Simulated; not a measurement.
# O6B2K6Sb2, PBE: a self-consistent calculation at fixed positions

Program: an electronic-structure code (development build), plane waves with its own PAW datasets. The cell is a known structure type with other elements put in, then strained and with its atoms displaced. It was generated, and needn't be a real material.

## Input

Lengths are in Å, energies in eV and positions fractional. Keys for the starting density, mixing and convergence are left out.

```yaml
crystal:
  lattice:
    - [2.764303, 4.744268, -0.013964]
    - [-2.84015, 4.788058, -0.009377]
    - [-0.011259, -0.03308, 14.024555]
  atoms:
    - { symbol: O, position: [0.517088, 0.510505, 0.249238] }
    - { symbol: O, position: [0.47808, 0.049031, 0.755849] }
    - { symbol: O, position: [0.963463, 0.521926, 0.249959] }
    - { symbol: O, position: [0.47419, 0.479134, 0.745972] }
    - { symbol: O, position: [0.515903, 0.972702, 0.25437] }
    - { symbol: O, position: [0.050543, 0.480432, 0.751073] }
    - { symbol: B, position: [0.334077, 0.325705, 0.75324] }
    - { symbol: B, position: [0.680392, 0.655921, 0.250045] }
    - { symbol: K, position: [0.317751, 0.35211, 0.093061] }
    - { symbol: K, position: [0.66479, 0.650089, 0.593036] }
    - { symbol: K, position: [0.335908, 0.352849, 0.406121] }
    - { symbol: K, position: [0.664702, 0.661536, 0.896984] }
    - { symbol: K, position: [0.992088, 0.005549, 0.25223] }
    - { symbol: K, position: [0.988847, 0.993529, 0.747339] }
    - { symbol: Sb, position: [0.019732, 0.992564, 0.005216] }
    - { symbol: Sb, position: [0.990163, 0.012826, 0.500122] }
kpoints:
  mp_grid: { grid: [4, 4, 2], shift: [0.5, 0.0, 0.0] }
magnetization:
  spin_polarized: false
scf:
  occupations: { method: fermi_dirac }
  lower_state_search: "off"
hamiltonian:
  pseudopotentials: { kind: paw }
  xc: pbe
basis:
  ecutwfc: 420
```

## Result

- Free energy: -25915.6456 eV per cell, -1619.7279 eV per atom (its zero depends on the PAW datasets)
- Energy extrapolated to zero smearing: -25915.2625 eV per cell
- Valence electrons: 126
- k-points at the start of the run: 16
- Spin: not polarised

Electrons near each atom are the smooth valence density's integral over a sphere (radii in Å: O 0.95, B 1.15, K 1.40, Sb 1.40). The spheres may overlap, only waves up to 11 Å⁻¹ are summed, and the values aren't ionic charges.

| Atom | Electrons |
|---|---|
| O 1 | 5.64 |
| O 2 | 5.77 |
| O 3 | 5.76 |
| O 4 | 5.70 |
| O 5 | 5.58 |
| O 6 | 5.74 |
| B 7 | 5.45 |
| B 8 | 4.53 |
| K 9 | 7.85 |
| K 10 | 7.84 |
| K 11 | 7.85 |
| K 12 | 7.85 |
| K 13 | 7.88 |
| K 14 | 7.88 |
| Sb 15 | 12.99 |
| Sb 16 | 13.01 |

Long-wave Fourier components of the smooth valence density, as its integral over the cell times exp(-iG·r), in electrons:

| h k l | d, Å | Re | Im |
|---|---|---|---|
| 0 0 1 | 14.024 | -0.53 | -0.08 |
| 0 0 2 | 7.012 | -17.8 | -0.01 |
| 0 1 0 | 4.864 | 8.39 | -1.09 |
| 1 0 0 | 4.798 | 10.9 | -1.15 |
| 1 1 0 | 4.766 | 12.3 | 1.42 |
| 0 0 3 | 4.675 | -0.61 | -1.44 |
| 0 1 -1 | 4.597 | 4.98 | 1.55 |
| 0 1 1 | 4.594 | -4.23 | 1.21 |
| 1 0 -1 | 4.545 | 4.87 | -1.62 |
| 1 0 1 | 4.534 | -3.94 | -3.86 |
| 1 1 -1 | 4.519 | -5.77 | 0.08 |
| 1 1 1 | 4.506 | 3.11 | -1.17 |
| 0 1 -2 | 3.999 | 16.6 | -0.06 |
| 0 1 2 | 3.995 | 16.0 | 0.51 |

This state isn't known to be the ground state.
